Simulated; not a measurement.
# Mg2Sb2Tl, a composed functional: a self-consistent calculation at fixed positions

Program: an electronic-structure code (development build), plane waves with its own PAW datasets. The cell is a known structure type with other elements put in, then strained and with its atoms displaced. It was generated, and needn't be a real material.

## Input

Lengths are in Å, energies in eV and positions fractional. Keys for the starting density, mixing and convergence are left out.

```yaml
crystal:
  lattice:
    - [4.779436, 0.101629, 0.036837]
    - [-2.301705, 4.084659, -0.040562]
    - [0.061369, -0.042597, 8.020064]
  atoms:
    - { symbol: Mg, position: [0.331891, 0.780469, 0.641214] }
    - { symbol: Mg, position: [0.690434, 0.314852, 0.363218] }
    - { symbol: Sb, position: [0.340778, 0.725159, 0.226288] }
    - { symbol: Sb, position: [0.75158, 0.468904, 0.709851] }
    - { symbol: Tl, position: [0.963082, 0.930922, 0.005305] }
kpoints:
  mp_grid: { grid: [4, 4, 3], shift: [0.0, 0.0, 0.5] }
magnetization:
  spin_polarized: false
scf:
  occupations: { method: fermi_dirac }
  lower_state_search: "off"
hamiltonian:
  pseudopotentials: { kind: paw }
  xc: { exchange: r2scan, correlation: pbe }
basis:
  ecutwfc: 500
```

## Result

- Free energy: -28307.6213 eV per cell, -5661.5243 eV per atom (its zero depends on the PAW datasets)
- Energy extrapolated to zero smearing: -28307.5780 eV per cell
- Valence electrons: 63
- k-points at the start of the run: 26
- Spin: not polarised

Electrons near each atom are the smooth valence density's integral over a sphere (radii in Å: Mg 1.40, Sb 1.40, Tl 1.40). The spheres may overlap, only waves up to 11 Å⁻¹ are summed, and the values aren't ionic charges.

| Atom | Electrons |
|---|---|
| Mg 1 | 8.88 |
| Mg 2 | 8.82 |
| Sb 3 | 13.14 |
| Sb 4 | 13.24 |
| Tl 5 | 11.19 |

Long-wave Fourier components of the smooth valence density, as its integral over the cell times exp(-iG·r), in electrons:

| h k l | d, Å | Re | Im |
|---|---|---|---|
| 0 0 1 | 8.019 | -1.63 | -0.48 |
| 1 0 0 | 4.214 | -3.90 | 4.39 |
| 0 1 0 | 4.133 | -6.08 | 13.1 |
| 1 -1 0 | 4.061 | -14.9 | -8.34 |
| 0 0 2 | 4.010 | -14.0 | -9.06 |
| 1 0 1 | 3.743 | 3.26 | 2.20 |
| 1 0 -1 | 3.718 | 19.7 | -7.10 |
| 0 1 -1 | 3.690 | 9.85 | 10.5 |
| 0 1 1 | 3.657 | 12.0 | 0.12 |
| 1 -1 1 | 3.651 | 26.2 | 7.74 |
| 1 -1 -1 | 3.595 | 5.03 | 0.10 |
| 1 0 2 | 2.917 | 1.83 | 2.93 |
| 0 1 -2 | 2.894 | -0.03 | -4.46 |
| 1 0 -2 | 2.893 | 22.0 | -0.45 |

This state isn't known to be the ground state.
